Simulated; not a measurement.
# CsF6Ta, r2SCAN: a self-consistent calculation at fixed positions

Program: an electronic-structure code (development build), plane waves with its own PAW datasets. The cell is a known structure type with other elements put in, at an estimated volume. It was generated, and needn't be a real material. It carries a charge of -1 e.

## Input

Lengths are in Å, energies in eV and positions fractional. Keys for the starting density, mixing and convergence are left out.

```yaml
crystal:
  lattice:
    - [3.904287, 2.254143, 2.700808]
    - [-3.904287, 2.254143, 2.700808]
    - [0.0, -4.508285, 2.700808]
  atoms:
    - { symbol: Cs, position: [0.0, 0.0, 0.0], spin: 0.125 }
    - { symbol: F, position: [0.208, 0.5809, 0.3068], spin: 0.125 }
    - { symbol: F, position: [0.3068, 0.208, 0.5809], spin: 0.125 }
    - { symbol: F, position: [0.5809, 0.3068, 0.208], spin: 0.125 }
    - { symbol: F, position: [0.792, 0.4191, 0.6932], spin: 0.125 }
    - { symbol: F, position: [0.6932, 0.792, 0.4191], spin: 0.125 }
    - { symbol: F, position: [0.4191, 0.6932, 0.792], spin: 0.125 }
    - { symbol: Ta, position: [0.5, 0.5, 0.5], spin: 0.125 }
kpoints:
  mp_grid: { grid: [4, 4, 4], shift: [0.0, 0.0, 0.0] }
magnetization:
  spin_polarized: true
scf:
  occupations: { method: fermi_dirac, width: 0.0418 }
hamiltonian:
  pseudopotentials: { kind: paw }
  xc: r2scan
basis:
  ecutwfc: 500
total_charge: -1.0
```

## Result

- Free energy: -20491.3186 eV per cell, -2561.4148 eV per atom (its zero depends on the PAW datasets)
- Energy extrapolated to zero smearing: -20491.3180 eV per cell
- Valence electrons: 65
- k-points at the start of the run: 36 (the crystal's symmetry wasn't imposed)
- Spin: collinear
- Total spin moment of the cell: about 1.0 μB

Electrons near each atom are the smooth valence density's integral over a sphere (radii in Å: Cs 1.40, F 0.96, Ta 1.40). The spheres may overlap, only waves up to 11 Å⁻¹ are summed, and the values aren't ionic charges. The spin moments are the program's own, from other spheres that don't overlap.

| Atom | Electrons | Spin moment, μB |
|---|---|---|
| Cs 1 | 6.72 | 0.00 |
| F 2 | 6.84 | 0.04 |
| F 3 | 6.84 | 0.01 |
| F 4 | 6.84 | 0.02 |
| F 5 | 6.84 | 0.04 |
| F 6 | 6.84 | 0.01 |
| F 7 | 6.84 | 0.02 |
| Ta 8 | 13.03 | 0.35 |

Long-wave Fourier components of the smooth valence density, as the integral over the cell of the density times exp(-iG·r), in electrons:

| h k l | d, Å | Re | Im |
|---|---|---|---|
| 0 0 1 | 5.192 | -16.5 | 0.00 |
| 0 1 0 | 5.192 | -16.5 | 0.00 |
| 1 0 0 | 5.192 | -16.5 | 0.00 |
| 0 1 -1 | 3.904 | 12.3 | 0.00 |
| 1 0 -1 | 3.904 | 12.4 | 0.00 |
| 1 -1 0 | 3.904 | 12.3 | 0.00 |
| 1 1 0 | 3.475 | 11.5 | 0.00 |
| 1 0 1 | 3.475 | 11.4 | 0.00 |
| 0 1 1 | 3.475 | 11.4 | 0.00 |
| 1 1 -1 | 3.120 | -9.40 | 0.00 |
| 1 -1 1 | 3.120 | -9.21 | 0.00 |
| 1 -1 -1 | 3.120 | -9.31 | 0.00 |
| 1 1 1 | 2.701 | 22.5 | 0.00 |
| 0 0 2 | 2.596 | -3.44 | 0.00 |

This state isn't known to be the ground state.
